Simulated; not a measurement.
# CsCdBr3, a composed functional: a self-consistent calculation at fixed positions

Program: an electronic-structure code (development build), plane waves with its own PAW datasets. The cell is a known structure type with other elements put in, at an estimated volume. It was generated, and needn't be a real material.

## Input

Lengths are in Å, energies in eV and positions fractional. Keys for the starting density, mixing and convergence are left out.

```yaml
crystal:
  lattice:
    - [5.316784, 0.0, 0.0]
    - [0.0, 5.316784, 0.0]
    - [0.0, 0.0, 5.316784]
  atoms:
    - { symbol: Cs, position: [0.0, 0.0, 0.0] }
    - { symbol: Cd, position: [0.5, 0.5, 0.5] }
    - { symbol: Br, position: [0.0, 0.5, 0.5] }
    - { symbol: Br, position: [0.5, 0.0, 0.5] }
    - { symbol: Br, position: [0.5, 0.5, 0.0] }
kpoints:
  mp_grid: { grid: [4, 4, 4], shift: [0.0, 0.0, 0.0] }
magnetization:
  spin_polarized: false
scf:
  occupations: { method: cold, width: 0.0111 }
  lower_state_search: "off"
hamiltonian:
  pseudopotentials: { kind: paw }
  xc: { exchange: { slater: 0.5, rpbe: 0.5 }, correlation: lyp }
basis:
  ecutwfc: 420
```

## Result

- Free energy: -21886.9769 eV per cell, -4377.3954 eV per atom (its zero depends on the PAW datasets)
- Energy extrapolated to zero smearing: -21886.9769 eV per cell
- Valence electrons: 50
- k-points at the start of the run: 10
- Spin: not polarised

Electrons near each atom are the smooth valence density's integral over a sphere (radii in Å: Cs 1.40, Cd 1.40, Br 1.40). The spheres may overlap, only waves up to 11 Å⁻¹ are summed, and the values aren't ionic charges.

| Atom | Electrons |
|---|---|
| Cs 1 | 6.67 |
| Cd 2 | 18.75 |
| Br 3 | 6.14 |
| Br 4 | 6.14 |
| Br 5 | 6.14 |

Long-wave Fourier components of the smooth valence density, as the integral over the cell of the density times exp(-iG·r), in electrons:

| h k l | d, Å | Re | Im |
|---|---|---|---|
| 0 0 1 | 5.317 | -16.4 | 0.00 |
| 0 1 0 | 5.317 | -16.4 | 0.00 |
| 1 0 0 | 5.317 | -16.4 | 0.00 |
| 0 1 1 | 3.760 | 15.4 | 0.00 |
| 0 1 -1 | 3.760 | 15.4 | 0.00 |
| 1 0 1 | 3.760 | 15.4 | 0.00 |
| 1 0 -1 | 3.760 | 15.4 | 0.00 |
| 1 1 0 | 3.760 | 15.4 | 0.00 |
| 1 -1 0 | 3.760 | 15.4 | 0.00 |
| 1 1 1 | 3.070 | -1.49 | 0.00 |
| 1 1 -1 | 3.070 | -1.49 | 0.00 |
| 1 -1 1 | 3.070 | -1.49 | 0.00 |
| 1 -1 -1 | 3.070 | -1.49 | 0.00 |
| 0 0 2 | 2.658 | 21.2 | 0.00 |

This state isn't known to be the ground state.
